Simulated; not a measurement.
# Sn2Zr6, a composed functional: a self-consistent calculation at fixed positions

Program: an electronic-structure code (development build), plane waves with its own PAW datasets. The cell is strained, with displaced atoms. It was generated, and needn't be a real material.

## Input

Lengths are in Å, energies in eV and positions fractional. Keys for the starting density, mixing and convergence are left out.

```yaml
crystal:
  lattice:
    - [5.617931, 0.001468, 0.002753]
    - [0.001468, 5.614428, -0.000605]
    - [0.002753, -0.000605, 5.620389]
  atoms:
    - { symbol: Sn, position: [0.976629, 0.963722, 0.026305] }
    - { symbol: Sn, position: [0.51043, 0.477342, 0.529286] }
    - { symbol: Zr, position: [0.269315, 0.022774, 0.503394] }
    - { symbol: Zr, position: [0.48801, 0.765273, 0.004613] }
    - { symbol: Zr, position: [0.74396, 0.02107, 0.433295] }
    - { symbol: Zr, position: [0.51211, 0.261801, 0.992744] }
    - { symbol: Zr, position: [0.008491, 0.487431, 0.739324] }
    - { symbol: Zr, position: [0.983326, 0.529375, 0.236925] }
kpoints:
  mp_grid: { grid: [3, 3, 3], shift: [0.0, 0.5, 0.0] }
magnetization:
  spin_polarized: false
scf:
  occupations: { method: fermi_dirac, width: 0.0285 }
  lower_state_search: "off"
hamiltonian:
  pseudopotentials: { kind: paw }
  xc:
    exchange: { pbe: { weight: 1.0, kappa: 0.798, mu: 0.2313 } }
    correlation: lda
basis:
  ecutwfc: 420
```

## Result

- Free energy: -37595.8720 eV per cell, -4699.4840 eV per atom (its zero depends on the PAW datasets)
- Energy extrapolated to zero smearing: -37595.8567 eV per cell
- Valence electrons: 100
- k-points at the start of the run: 14
- Spin: not polarised

Electrons near each atom are the smooth valence density's integral over a sphere (radii in Å: Sn 1.40, Zr 1.40). The spheres may overlap, only waves up to 11 Å⁻¹ are summed, and the values aren't ionic charges.

| Atom | Electrons |
|---|---|
| Sn 1 | 12.61 |
| Sn 2 | 12.55 |
| Zr 3 | 10.17 |
| Zr 4 | 10.20 |
| Zr 5 | 10.30 |
| Zr 6 | 10.21 |
| Zr 7 | 10.15 |
| Zr 8 | 10.23 |

Long-wave Fourier components of the smooth valence density, as its integral over the cell times exp(-iG·r), in electrons:

| h k l | d, Å | Re | Im |
|---|---|---|---|
| 0 0 1 | 5.620 | 1.01 | -3.36 |
| 1 0 0 | 5.618 | -1.64 | 3.09 |
| 0 1 0 | 5.614 | 0.05 | -0.67 |
| 1 0 1 | 3.975 | 10.1 | -1.97 |
| 0 1 -1 | 3.973 | 1.73 | 12.6 |
| 1 1 0 | 3.972 | 3.39 | 5.11 |
| 0 1 1 | 3.972 | 7.54 | -0.74 |
| 1 0 -1 | 3.971 | 0.62 | 5.04 |
| 1 -1 0 | 3.970 | 2.05 | -4.35 |
| 1 1 1 | 3.245 | 4.74 | 2.86 |
| 1 -1 1 | 3.244 | 0.58 | 1.84 |
| 1 1 -1 | 3.243 | -2.06 | 2.84 |
| 1 -1 -1 | 3.241 | -0.92 | 0.97 |
| 0 0 2 | 2.810 | 24.0 | -2.84 |

This state isn't known to be the ground state.
